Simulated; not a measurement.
# VBr3Rb, PBE: a self-consistent calculation at fixed positions

Program: an electronic-structure code (development build), plane waves with its own PAW datasets. The cell is a known structure type with other elements put in, at an estimated volume. It was generated, and needn't be a real material.

## Input

Lengths are in Å, energies in eV and positions fractional. Keys for the starting density, mixing and convergence are left out.

```yaml
crystal:
  lattice:
    - [5.38197577, 0.0, 0.0]
    - [0.0, 5.38197577, 0.0]
    - [0.0, 0.0, 5.38197577]
  atoms:
    - { symbol: V, position: [0.0, 0.0, 0.0], spin: 3.0 }
    - { symbol: Br, position: [0.5, 0.0, 0.0] }
    - { symbol: Br, position: [0.0, 0.5, 0.0] }
    - { symbol: Br, position: [0.0, 0.0, 0.5] }
    - { symbol: Rb, position: [0.5, 0.5, 0.5] }
kpoints:
  mp_grid: { grid: [4, 4, 4], shift: [0.5, 0.5, 0.5] }
magnetization:
  spin_polarized: true
scf:
  occupations: { method: fermi_dirac, width: 0.0619 }
hamiltonian:
  pseudopotentials: { kind: paw }
  xc: pbe
basis:
  ecutwfc: 420
```

## Result

- Free energy: -14534.9809 eV per cell, -2906.9962 eV per atom (its zero depends on the PAW datasets)
- Energy extrapolated to zero smearing: -14534.9797 eV per cell
- Valence electrons: 43
- k-points at the start of the run: 4
- Spin: collinear
- Total spin moment of the cell: about 3.0 μB

Electrons near each atom are the smooth valence density's integral over a sphere (radii in Å: V 1.40, Br 1.40, Rb 1.40). The spheres may overlap, only waves up to 11 Å⁻¹ are summed, and the values aren't ionic charges. The spin moments are the program's own, from other spheres that don't overlap.

| Atom | Electrons | Spin moment, μB |
|---|---|---|
| V 1 | 11.75 | 2.56 |
| Br 2 | 6.12 | 0.00 |
| Br 3 | 6.12 | 0.00 |
| Br 4 | 6.12 | 0.00 |
| Rb 5 | 7.43 | 0.00 |

Long-wave Fourier components of the smooth valence density, as its integral over the cell times exp(-iG·r), in electrons:

| h k l | d, Å | Re | Im |
|---|---|---|---|
| 0 0 1 | 5.382 | 9.58 | 0.00 |
| 0 1 0 | 5.382 | 9.58 | 0.00 |
| 1 0 0 | 5.382 | 9.58 | 0.00 |
| 0 1 1 | 3.806 | 10.8 | 0.00 |
| 0 1 -1 | 3.806 | 10.8 | 0.00 |
| 1 0 1 | 3.806 | 10.8 | 0.00 |
| 1 0 -1 | 3.806 | 10.8 | 0.00 |
| 1 1 0 | 3.806 | 10.8 | 0.00 |
| 1 -1 0 | 3.806 | 10.8 | 0.00 |
| 1 1 1 | 3.107 | -4.99 | 0.00 |
| 1 1 -1 | 3.107 | -4.99 | 0.00 |
| 1 -1 1 | 3.107 | -4.99 | 0.00 |
| 1 -1 -1 | 3.107 | -4.99 | 0.00 |
| 0 0 2 | 2.691 | 18.1 | 0.00 |

This state isn't known to be the ground state.
